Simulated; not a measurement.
# F6CoSn, r2SCAN: a self-consistent calculation at fixed positions

Program: an electronic-structure code (development build), plane waves with its own PAW datasets. The cell is a slab in vacuum. It was generated, and needn't be a real material.

## Input

Lengths are in Å, energies in eV and positions fractional. Keys for the starting density, mixing and convergence are left out.

```yaml
crystal:
  lattice:
    - [5.378097, 0.0, 0.0]
    - [-2.698482, 4.898299, 0.0]
    - [0.0, 0.0, 20.30082903]
  atoms:
    - { symbol: F, position: [0.836833, 0.212874, 0.41870211] }
    - { symbol: F, position: [0.679365, 0.048746, 0.55155349] }
    - { symbol: F, position: [0.198751, 0.111964, 0.51108203] }
    - { symbol: F, position: [0.290692, 0.714524, 0.44457461] }
    - { symbol: F, position: [0.824119, 0.550101, 0.54582577] }
    - { symbol: F, position: [0.28594, 0.45771, 0.58129789] }
    - { symbol: Co, position: [0.570394, 0.460984, 0.44048075] }
    - { symbol: Sn, position: [0.252197, 0.842413, 0.53818373] }
kpoints:
  mp_grid: { grid: [4, 4, 1], shift: [0.5, 0.5, 0.0] }
magnetization:
  spin_polarized: true
scf:
  occupations: { method: fermi_dirac }
hamiltonian:
  pseudopotentials: { kind: paw }
  xc: r2scan
efield:
  axis: 3
  dipole_correction: true
  amplitude: -0.064
basis:
  ecutwfc: 500
```

## Result

- Free energy: -16022.4098 eV per cell, -2002.8012 eV per atom (its zero depends on the PAW datasets)
- Energy extrapolated to zero smearing: -16022.3897 eV per cell
- Valence electrons: 73
- k-points at the start of the run: 8
- Spin: collinear
- Total spin moment of the cell: about 3.0 μB

Electrons near each atom are the smooth valence density's integral over a sphere (radii in Å: F 0.96, Co 1.39, Sn 1.40). The spheres may overlap, only waves up to 11 Å⁻¹ are summed, and the values aren't ionic charges. The spin moments are the program's own, from other spheres that don't overlap.

| Atom | Electrons | Spin moment, μB |
|---|---|---|
| F 1 | 6.56 | 0.12 |
| F 2 | 6.65 | 0.00 |
| F 3 | 6.82 | 0.01 |
| F 4 | 6.68 | 0.01 |
| F 5 | 6.64 | 0.03 |
| F 6 | 6.58 | 0.01 |
| Co 7 | 15.23 | 2.68 |
| Sn 8 | 12.62 | 0.00 |

Long-wave Fourier components of the smooth valence density, as the integral over the cell of the density times exp(-iG·r), in electrons:

| h k l | d, Å | Re | Im |
|---|---|---|---|
| 0 0 1 | 20.301 | -68.0 | -0.50 |
| 0 0 2 | 10.150 | 54.0 | 0.55 |
| 0 0 3 | 6.767 | -34.4 | 0.19 |
| 0 0 4 | 5.075 | 13.2 | -1.81 |
| 0 1 0 | 4.898 | -9.55 | -0.67 |
| 0 1 1 | 4.762 | 4.97 | 3.55 |
| 0 1 -1 | 4.762 | 11.2 | -3.54 |
| 1 -1 0 | 4.718 | -5.13 | -6.08 |
| 1 0 0 | 4.711 | -10.6 | -5.59 |
| 1 -1 1 | 4.596 | 3.68 | 5.25 |
| 1 -1 -1 | 4.596 | 5.78 | 8.27 |
| 1 0 1 | 4.589 | 15.0 | 8.58 |
| 1 0 -1 | 4.589 | 4.58 | 2.86 |
| 0 1 2 | 4.412 | 1.40 | -5.39 |

This state isn't known to be the ground state.
